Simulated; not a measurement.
# Sb2Te4Rh4, PBE: a self-consistent calculation at fixed positions

Program: an electronic-structure code (development build), plane waves with its own PAW datasets. The cell is a known structure type with other elements put in, then strained and with its atoms displaced. It was generated, and needn't be a real material.

## Input

Lengths are in Å, energies in eV and positions fractional. Keys for the starting density, mixing and convergence are left out.

```yaml
crystal:
  lattice:
    - [3.956174, -0.01569, 0.003883]
    - [-1.991674, 3.466973, 0.01776]
    - [0.015555, 0.091125, 15.946771]
  atoms:
    - { symbol: Sb, position: [0.354023, 0.701168, 0.235156] }
    - { symbol: Sb, position: [0.756117, 0.411596, 0.769096] }
    - { symbol: Te, position: [0.387097, 0.690811, 0.58317] }
    - { symbol: Te, position: [0.64256, 0.227377, 0.080465] }
    - { symbol: Te, position: [0.270547, 0.622755, 0.928419] }
    - { symbol: Te, position: [0.669473, 0.358213, 0.418591] }
    - { symbol: Rh, position: [0.994369, 0.034062, 0.176193] }
    - { symbol: Rh, position: [0.98708, 0.994918, 0.655946] }
    - { symbol: Rh, position: [0.013925, 0.936303, 0.334043] }
    - { symbol: Rh, position: [0.033087, 0.961317, 0.828905] }
kpoints:
  mp_grid: { grid: [5, 5, 2], shift: [0.0, 0.0, 0.0] }
magnetization:
  spin_polarized: false
scf:
  occupations: { method: fermi_dirac }
  lower_state_search: "off"
hamiltonian:
  pseudopotentials: { kind: paw }
  xc: pbe
basis:
  ecutwfc: 420
```

## Result

- Free energy: -66500.0469 eV per cell, -6650.0047 eV per atom (its zero depends on the PAW datasets)
- Energy extrapolated to zero smearing: -66499.9611 eV per cell
- Valence electrons: 162
- k-points at the start of the run: 26
- Spin: not polarised

Electrons near each atom are the smooth valence density's integral over a sphere (radii in Å: Sb 1.40, Te 1.40, Rh 1.40). The spheres may overlap, only waves up to 11 Å⁻¹ are summed, and the values aren't ionic charges.

| Atom | Electrons |
|---|---|
| Sb 1 | 13.49 |
| Sb 2 | 13.59 |
| Te 3 | 14.21 |
| Te 4 | 14.17 |
| Te 5 | 14.10 |
| Te 6 | 14.15 |
| Rh 7 | 16.84 |
| Rh 8 | 16.46 |
| Rh 9 | 16.53 |
| Rh 10 | 16.84 |

Long-wave Fourier components of the smooth valence density, as its integral over the cell times exp(-iG·r), in electrons:

| h k l | d, Å | Re | Im |
|---|---|---|---|
| 0 0 1 | 15.946 | 1.38 | -1.47 |
| 0 0 2 | 7.973 | -26.9 | -0.67 |
| 0 0 3 | 5.315 | -4.67 | 4.12 |
| 0 0 4 | 3.986 | -23.6 | -1.43 |
| 0 1 0 | 3.459 | 18.5 | 8.22 |
| 1 -1 0 | 3.446 | 10.9 | -4.13 |
| 1 0 0 | 3.422 | 20.8 | 0.10 |
| 0 1 1 | 3.388 | -2.83 | -13.5 |
| 0 1 -1 | 3.372 | 4.42 | 1.83 |
| 1 -1 -1 | 3.371 | -11.9 | 1.96 |
| 1 -1 1 | 3.365 | -7.58 | 5.68 |
| 1 0 1 | 3.351 | 1.66 | 1.79 |
| 1 0 -1 | 3.341 | 2.43 | -11.2 |
| 0 0 5 | 3.189 | 19.7 | -1.51 |

This state isn't known to be the ground state.
